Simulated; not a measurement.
# Si2Cu2Lu2, r2SCAN: a self-consistent calculation at fixed positions

Program: an electronic-structure code (development build), plane waves with its own PAW datasets. The cell is a slab in vacuum. It was generated, and needn't be a real material.

## Input

Lengths are in Å, energies in eV and positions fractional. Keys for the starting density, mixing and convergence are left out.

```yaml
crystal:
  lattice:
    - [4.002259, 0.0, 0.0]
    - [-0.224642, -6.802207, 0.0]
    - [0.0, 0.0, 19.03990508]
  atoms:
    - { symbol: Si, position: [0.718012, 0.765111, 0.5535692] }
    - { symbol: Si, position: [0.757258, 0.230634, 0.45441117] }
    - { symbol: Cu, position: [0.790105, 0.258529, 0.5532059] }
    - { symbol: Cu, position: [0.834394, 0.75334, 0.4464308] }
    - { symbol: Lu, position: [0.195924, 0.051756, 0.48529364] }
    - { symbol: Lu, position: [0.282306, 0.461123, 0.50172227] }
kpoints:
  mp_grid: { grid: [5, 3, 1], shift: [0.5, 0.5, 0.0] }
magnetization:
  spin_polarized: false
scf:
  occupations: { method: fermi_dirac, width: 0.05 }
  lower_state_search: "off"
hamiltonian:
  pseudopotentials: { kind: paw }
  xc: r2scan
efield:
  axis: 3
  dipole_correction: true
  amplitude: -0.262
basis:
  ecutwfc: 500
```

## Result

- Free energy: -44021.1950 eV per cell, -7336.8658 eV per atom (its zero depends on the PAW datasets)
- Energy extrapolated to zero smearing: -44021.1748 eV per cell
- Valence electrons: 96
- k-points at the start of the run: 8
- Spin: not polarised

Electrons near each atom are the smooth valence density's integral over a sphere (radii in Å: Si 1.40, Cu 1.40, Lu 1.40). The spheres may overlap, only waves up to 11 Å⁻¹ are summed, and the values aren't ionic charges.

| Atom | Electrons |
|---|---|
| Si 1 | 3.26 |
| Si 2 | 4.48 |
| Cu 3 | 19.01 |
| Cu 4 | 18.59 |
| Lu 5 | 23.35 |
| Lu 6 | 23.07 |

Long-wave Fourier components of the smooth valence density, as its integral over the cell times exp(-iG·r), in electrons:

| h k l | d, Å | Re | Im |
|---|---|---|---|
| 0 0 1 | 19.040 | -92.2 | -1.80 |
| 0 0 2 | 9.520 | 81.8 | 3.58 |
| 0 1 0 | 6.802 | -0.37 | -12.9 |
| 0 1 1 | 6.406 | 9.58 | 10.1 |
| 0 1 -1 | 6.406 | -8.64 | 15.5 |
| 0 0 3 | 6.347 | -66.9 | -5.25 |
| 0 1 2 | 5.535 | -17.8 | -7.34 |
| 0 1 -2 | 5.535 | 16.3 | -17.6 |
| 0 0 4 | 4.760 | 50.2 | 6.70 |
| 0 1 3 | 4.641 | 23.9 | 4.71 |
| 0 1 -3 | 4.641 | -21.6 | 19.1 |
| 1 0 0 | 4.000 | 14.6 | -4.40 |
| 1 0 1 | 3.915 | -15.9 | 3.96 |
| 1 0 -1 | 3.915 | -11.8 | 8.25 |

This state isn't known to be the ground state.
